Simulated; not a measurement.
# Pb2, a composed functional: a self-consistent calculation at fixed positions

Program: an electronic-structure code (development build), plane waves with its own PAW datasets. The cell is a crystal's, with a point defect. It was generated, and needn't be a real material.

## Input

Lengths are in Å, energies in eV and positions fractional. Keys for the starting density, mixing and convergence are left out.

```yaml
crystal:
  lattice:
    - [0.004174, 3.745091, 4.5e-05]
    - [3.742016, 0.004174, -0.001837]
    - [1.876348, 1.874553, -6.651066]
  atoms:
    - { symbol: Pb, position: [0.42425, 0.300945, 0.340859] }
    - { symbol: Pb, position: [0.65964, 0.623004, 0.681682] }
kpoints:
  mp_grid: { grid: [5, 5, 3], shift: [0.0, 0.0, 0.0] }
magnetization:
  spin_polarized: false
scf:
  occupations: { method: gaussian, width: 0.1805 }
  lower_state_search: "off"
hamiltonian:
  pseudopotentials: { kind: paw }
  xc: { exchange: r2scan, correlation: pbe }
basis:
  ecutwfc: 500
```

## Result

- Free energy: -23837.2788 eV per cell, -11918.6394 eV per atom (its zero depends on the PAW datasets)
- Energy extrapolated to zero smearing: -23837.2618 eV per cell
- Valence electrons: 28
- k-points at the start of the run: 38
- Spin: not polarised

Electrons near each atom are the smooth valence density's integral over a sphere (radii in Å: Pb 1.40). The spheres may overlap, only waves up to 11 Å⁻¹ are summed, and the values aren't ionic charges.

| Atom | Electrons |
|---|---|
| Pb 1 | 11.88 |
| Pb 2 | 11.88 |

Long-wave Fourier components of the smooth valence density, as its integral over the cell times exp(-iG·r), in electrons:

| h k l | d, Å | Re | Im |
|---|---|---|---|
| 0 0 1 | 6.650 | -11.5 | 0.82 |
| 1 0 0 | 3.605 | -12.6 | 3.39 |
| 1 0 1 | 3.605 | -3.94 | 1.37 |
| 0 1 1 | 3.603 | -8.48 | -1.44 |
| 0 1 0 | 3.601 | -9.05 | -2.20 |
| 0 0 2 | 3.325 | -8.77 | 1.25 |
| 1 0 -1 | 2.861 | 13.2 | -2.58 |
| 0 1 2 | 2.861 | 14.1 | 1.37 |
| 1 0 2 | 2.861 | 12.5 | -5.37 |
| 0 1 -1 | 2.858 | 13.4 | 4.30 |
| 1 1 1 | 2.650 | 12.3 | -1.18 |
| 1 -1 0 | 2.644 | 11.0 | -6.02 |
| 1 1 2 | 2.462 | -8.44 | 1.42 |
| 1 1 0 | 2.461 | -2.09 | 0.05 |

This state isn't known to be the ground state.
